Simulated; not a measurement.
# Al3Lu, a composed functional: a self-consistent calculation at fixed positions

Program: an electronic-structure code (development build), plane waves with its own PAW datasets. The cell is a known structure type with other elements put in, at an estimated volume. It was generated, and needn't be a real material.

## Input

Lengths are in Å, energies in eV and positions fractional. Keys for the starting density, mixing and convergence are left out.

```yaml
crystal:
  lattice:
    - [4.067507, 0.0, 0.0]
    - [0.0, 4.067507, 0.0]
    - [0.0, 0.0, 4.067507]
  atoms:
    - { symbol: Al, position: [0.0, 0.5, 0.5] }
    - { symbol: Al, position: [0.5, 0.0, 0.5] }
    - { symbol: Al, position: [0.5, 0.5, 0.0] }
    - { symbol: Lu, position: [0.0, 0.0, 0.0] }
kpoints:
  mp_grid: { grid: [3, 3, 3], shift: [0, 0, 0] }
magnetization:
  spin_polarized: false
scf:
  occupations: { method: fermi_dirac }
hamiltonian:
  pseudopotentials: { kind: paw }
  xc:
    exchange: pbe
    correlation: pbe
    exx: { coeff: 0.317, omega: 0.285 }
basis:
  ecutwfc: 420
```

## Result

The hybrid ran on the mesh above. Its free energy and density were then corrected to a 5×5×5 mesh, by adding the change that a PBE run showed between the two meshes.

- Free energy: -16347.6298 eV per cell, -4086.9075 eV per atom (its zero depends on the PAW datasets)
- Valence electrons: 34
- k-points at the start of the run: 4
- Spin: not polarised

Electrons near each atom are the smooth valence density's integral over a sphere (radii in Å: Al 1.40, Lu 1.40). The spheres may overlap, only waves up to 11 Å⁻¹ are summed, and the values aren't ionic charges.

| Atom | Electrons |
|---|---|
| Al 1 | 2.24 |
| Al 2 | 2.24 |
| Al 3 | 2.24 |
| Lu 4 | 23.24 |

Long-wave Fourier components of the smooth valence density, as its integral over the cell times exp(-iG·r), in electrons:

| h k l | d, Å | Re | Im |
|---|---|---|---|
| 0 0 1 | 4.067 | 18.8 | 0.00 |
| 0 1 0 | 4.067 | 18.8 | 0.00 |
| 1 0 0 | 4.067 | 18.8 | 0.00 |
| 0 1 1 | 2.876 | 16.3 | 0.00 |
| 0 1 -1 | 2.876 | 16.3 | 0.00 |
| 1 0 1 | 2.876 | 16.3 | 0.00 |
| 1 0 -1 | 2.876 | 16.3 | 0.00 |
| 1 1 0 | 2.876 | 16.3 | 0.00 |
| 1 -1 0 | 2.876 | 16.3 | 0.00 |
| 1 1 1 | 2.348 | 14.6 | 0.00 |
| 1 1 -1 | 2.348 | 14.6 | 0.00 |
| 1 -1 1 | 2.348 | 14.6 | 0.00 |
| 1 -1 -1 | 2.348 | 14.6 | 0.00 |
| 0 0 2 | 2.034 | 12.3 | 0.00 |

This state isn't known to be the ground state.
